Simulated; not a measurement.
# Ir4Lu4Si4, PBE: a self-consistent calculation at fixed positions

Program: an electronic-structure code (development build), plane waves with its own PAW datasets. The cell matches entry 1535246 of the Crystallography Open Database, at 1.001 times its volume per atom.

## Input

Lengths are in Å, energies in eV and positions fractional. Keys for the starting density, mixing and convergence are left out.

```yaml
crystal:
  lattice:
    - [6.642925, 0.0, 0.0]
    - [0.0, 4.130819, 0.0]
    - [0.0, 0.0, 7.429271]
  atoms:
    - { symbol: Ir, position: [0.34135, 0.25, 0.43765] }
    - { symbol: Ir, position: [0.15865, 0.75, 0.93765] }
    - { symbol: Ir, position: [0.84135, 0.25, 0.06235] }
    - { symbol: Ir, position: [0.65865, 0.75, 0.56235] }
    - { symbol: Lu, position: [0.99114, 0.25, 0.6864] }
    - { symbol: Lu, position: [0.50886, 0.75, 0.1864] }
    - { symbol: Lu, position: [0.49114, 0.25, 0.8136] }
    - { symbol: Lu, position: [0.00886, 0.75, 0.3136] }
    - { symbol: Si, position: [0.206, 0.25, 0.1151] }
    - { symbol: Si, position: [0.294, 0.75, 0.6151] }
    - { symbol: Si, position: [0.706, 0.25, 0.3849] }
    - { symbol: Si, position: [0.794, 0.75, 0.8849] }
kpoints:
  mp_grid: { grid: [3, 4, 3], shift: [0.0, 0.0, 0.5] }
magnetization:
  spin_polarized: false
scf:
  occupations: { method: fermi_dirac }
  lower_state_search: "off"
hamiltonian:
  pseudopotentials: { kind: paw }
  xc: pbe
basis:
  ecutwfc: 420
```

## Result

- Free energy: -109227.1326 eV per cell, -9102.2611 eV per atom (its zero depends on the PAW datasets)
- Energy extrapolated to zero smearing: -109227.0724 eV per cell
- Valence electrons: 184
- k-points at the start of the run: 12
- Spin: not polarised

Electrons near each atom are the smooth valence density's integral over a sphere (radii in Å: Ir 1.40, Lu 1.40, Si 1.40). The spheres may overlap, only waves up to 11 Å⁻¹ are summed, and the values aren't ionic charges.

| Atom | Electrons |
|---|---|
| Ir 1 | 16.18 |
| Ir 2 | 16.18 |
| Ir 3 | 16.18 |
| Ir 4 | 16.18 |
| Lu 5 | 23.03 |
| Lu 6 | 23.03 |
| Lu 7 | 23.03 |
| Lu 8 | 23.03 |
| Si 9 | 3.82 |
| Si 10 | 3.82 |
| Si 11 | 3.82 |
| Si 12 | 3.82 |

Long-wave Fourier components of the smooth valence density, as its integral over the cell times exp(-iG·r), in electrons:

| h k l | d, Å | Re | Im |
|---|---|---|---|
| 1 0 1 | 4.952 | -3.25 | 0.00 |
| 1 0 -1 | 4.952 | -3.25 | 0.00 |
| 0 0 2 | 3.715 | -19.1 | 0.00 |
| 0 1 1 | 3.610 | 47.5 | 0.00 |
| 0 1 -1 | 3.610 | -47.5 | 0.00 |
| 2 0 0 | 3.321 | 49.4 | 0.00 |
| 1 0 2 | 3.242 | 23.2 | 0.00 |
| 1 0 -2 | 3.242 | -23.2 | 0.00 |
| 1 1 1 | 3.172 | 27.5 | 0.00 |
| 1 1 -1 | 3.172 | 27.5 | 0.00 |
| 1 -1 1 | 3.172 | -27.5 | 0.00 |
| 1 -1 -1 | 3.172 | -27.5 | 0.00 |
| 2 0 1 | 3.032 | 5.33 | 0.00 |
| 2 0 -1 | 3.032 | -5.33 | 0.00 |

This state isn't known to be the ground state.
